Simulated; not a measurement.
# Ti4Na4S8, a composed functional: a self-consistent calculation at fixed positions

Program: an electronic-structure code (development build), plane waves with its own PAW datasets. The cell is a slab in vacuum. It was generated, and needn't be a real material.

## Input

Lengths are in Å, energies in eV and positions fractional. Keys for the starting density, mixing and convergence are left out.

```yaml
crystal:
  lattice:
    - [7.249759, 0.0, 0.0]
    - [0.761048, -3.419407, 0.0]
    - [0.0, 0.0, 28.73087801]
  atoms:
    - { symbol: Ti, position: [0.975535, 0.873221, 0.32413335] }
    - { symbol: Ti, position: [0.894318, 0.365152, 0.43869594] }
    - { symbol: Ti, position: [0.833726, 0.881473, 0.54209271] }
    - { symbol: Ti, position: [0.815613, 0.352779, 0.65228886] }
    - { symbol: Na, position: [0.43695, 0.039462, 0.38587049] }
    - { symbol: Na, position: [0.39016, 0.63238, 0.4900049] }
    - { symbol: Na, position: [0.378128, 0.056077, 0.5973518] }
    - { symbol: Na, position: [0.269638, 0.63841, 0.70415105] }
    - { symbol: S, position: [0.746389, 0.41072, 0.36191062] }
    - { symbol: S, position: [0.748782, 0.90611, 0.46406543] }
    - { symbol: S, position: [0.65489, 0.482424, 0.57936705] }
    - { symbol: S, position: [0.620753, 0.0088, 0.67637517] }
    - { symbol: S, position: [0.155184, 0.21112, 0.29584895] }
    - { symbol: S, position: [0.107563, 0.752501, 0.41314624] }
    - { symbol: S, position: [0.060185, 0.222427, 0.51974502] }
    - { symbol: S, position: [0.994051, 0.827176, 0.6150774] }
kpoints:
  mp_grid: { grid: [3, 5, 1], shift: [0.5, 0.5, 0.0] }
magnetization:
  spin_polarized: false
scf:
  occupations: { method: fermi_dirac }
  lower_state_search: "off"
hamiltonian:
  pseudopotentials: { kind: paw }
  xc: { exchange: r2scan, correlation: pbe }
efield:
  axis: 3
  dipole_correction: true
  amplitude: 0.12
basis:
  ecutwfc: 500
```

## Result

- Free energy: -23237.2490 eV per cell, -1452.3281 eV per atom (its zero depends on the PAW datasets)
- Energy extrapolated to zero smearing: -23237.0670 eV per cell
- Valence electrons: 132
- k-points at the start of the run: 8
- Spin: not polarised

Electrons near each atom are the smooth valence density's integral over a sphere (radii in Å: Ti 1.40, Na 1.40, S 1.32). The spheres may overlap, only waves up to 11 Å⁻¹ are summed, and the values aren't ionic charges.

| Atom | Electrons |
|---|---|
| Ti 1 | 10.90 |
| Ti 2 | 11.45 |
| Ti 3 | 11.20 |
| Ti 4 | 11.17 |
| Na 5 | 8.19 |
| Na 6 | 8.18 |
| Na 7 | 8.29 |
| Na 8 | 8.14 |
| S 9 | 5.43 |
| S 10 | 5.85 |
| S 11 | 5.60 |
| S 12 | 5.52 |
| S 13 | 5.48 |
| S 14 | 5.47 |
| S 15 | 5.47 |
| S 16 | 5.56 |

Long-wave Fourier components of the smooth valence density, as its integral over the cell times exp(-iG·r), in electrons:

| h k l | d, Å | Re | Im |
|---|---|---|---|
| 0 0 1 | 28.731 | -95.0 | 3.15 |
| 0 0 2 | 14.365 | 21.2 | -2.82 |
| 0 0 3 | 9.577 | 22.6 | -0.44 |
| 0 0 4 | 7.183 | -15.6 | 2.88 |
| 1 0 0 | 7.077 | 18.0 | 14.0 |
| 1 0 1 | 6.871 | -15.4 | -26.8 |
| 1 0 -1 | 6.871 | -7.75 | -2.58 |
| 1 0 2 | 6.348 | 5.69 | 21.0 |
| 1 0 -2 | 6.348 | -5.89 | 2.33 |
| 0 0 5 | 5.746 | -7.28 | -2.30 |
| 1 0 3 | 5.691 | -0.09 | 2.58 |
| 1 0 -3 | 5.691 | 8.24 | -3.53 |
| 1 0 4 | 5.041 | 1.45 | -16.7 |
| 1 0 -4 | 5.041 | 3.10 | -2.03 |

This state isn't known to be the ground state.
